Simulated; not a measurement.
# Ag2Na5S4, r2SCAN: a self-consistent calculation at fixed positions

Program: an electronic-structure code (development build), plane waves with its own PAW datasets. The cell is a crystal's, with a point defect. It was generated, and needn't be a real material.

## Input

Lengths are in Å, energies in eV and positions fractional. Keys for the starting density, mixing and convergence are left out.

```yaml
crystal:
  lattice:
    - [0.070478, 0.217744, 7.156449]
    - [6.493399, -0.058017, 0.065205]
    - [3.154257, 6.236624, -3.346997]
  atoms:
    - { symbol: Ag, position: [0.997436, 0.012316, 0.020379] }
    - { symbol: Ag, position: [0.540353, 0.977601, 0.038109] }
    - { symbol: Na, position: [0.234516, 0.481199, 0.042085] }
    - { symbol: Na, position: [0.733786, 0.451345, 0.04057] }
    - { symbol: S, position: [0.114099, 0.13691, 0.267603] }
    - { symbol: S, position: [0.895928, 0.859508, 0.74293] }
    - { symbol: S, position: [0.336012, 0.393634, 0.721002] }
    - { symbol: S, position: [0.619728, 0.659208, 0.255402] }
    - { symbol: Na, position: [0.461696, 0.804755, 0.431321] }
    - { symbol: Na, position: [0.067822, 0.198351, 0.546365] }
    - { symbol: Na, position: [0.000906, 0.780837, 0.429921] }
kpoints:
  mp_grid: { grid: [3, 3, 3], shift: [0.5, 0.5, 0.0] }
magnetization:
  spin_polarized: false
scf:
  occupations: { method: fermi_dirac }
  lower_state_search: "off"
hamiltonian:
  pseudopotentials: { kind: paw }
  xc: r2scan
total_charge: 1
basis:
  ecutwfc: 500
```

## Result

- Free energy: -26283.0855 eV per cell, -2389.3714 eV per atom (its zero depends on the PAW datasets)
- Energy extrapolated to zero smearing: -26282.8864 eV per cell
- Valence electrons: 106
- k-points at the start of the run: 14
- Spin: not polarised

Electrons near each atom are the smooth valence density's integral over a sphere (radii in Å: Ag 1.40, Na 1.40, S 1.32). The spheres may overlap, only waves up to 11 Å⁻¹ are summed, and the values aren't ionic charges.

| Atom | Electrons |
|---|---|
| Ag 1 | 18.06 |
| Ag 2 | 18.35 |
| Na 3 | 8.22 |
| Na 4 | 8.19 |
| S 5 | 5.45 |
| S 6 | 5.09 |
| S 7 | 5.11 |
| S 8 | 5.73 |
| Na 9 | 8.28 |
| Na 10 | 8.37 |
| Na 11 | 8.36 |

Long-wave Fourier components of the smooth valence density, as its integral over the cell times exp(-iG·r), in electrons:

| h k l | d, Å | Re | Im |
|---|---|---|---|
| 1 0 0 | 6.402 | 9.77 | -1.96 |
| 0 0 1 | 6.365 | 24.8 | -15.0 |
| 1 0 -1 | 6.072 | -8.76 | 5.29 |
| 0 1 0 | 5.828 | 24.5 | 6.63 |
| 0 1 1 | 5.739 | 19.5 | -12.6 |
| 1 1 0 | 4.855 | 0.19 | -6.51 |
| 1 -1 -1 | 4.756 | -4.78 | -1.23 |
| 1 -1 0 | 3.914 | 16.8 | 13.4 |
| 1 1 1 | 3.913 | -10.7 | 8.96 |
| 1 1 -1 | 3.809 | 13.9 | 6.66 |
| 1 0 1 | 3.752 | -3.77 | 13.0 |
| 1 -1 -2 | 3.713 | -17.3 | 10.2 |
| 0 1 -1 | 3.583 | 1.65 | -3.91 |
| 2 0 -1 | 3.572 | 8.41 | 0.02 |

This state isn't known to be the ground state.
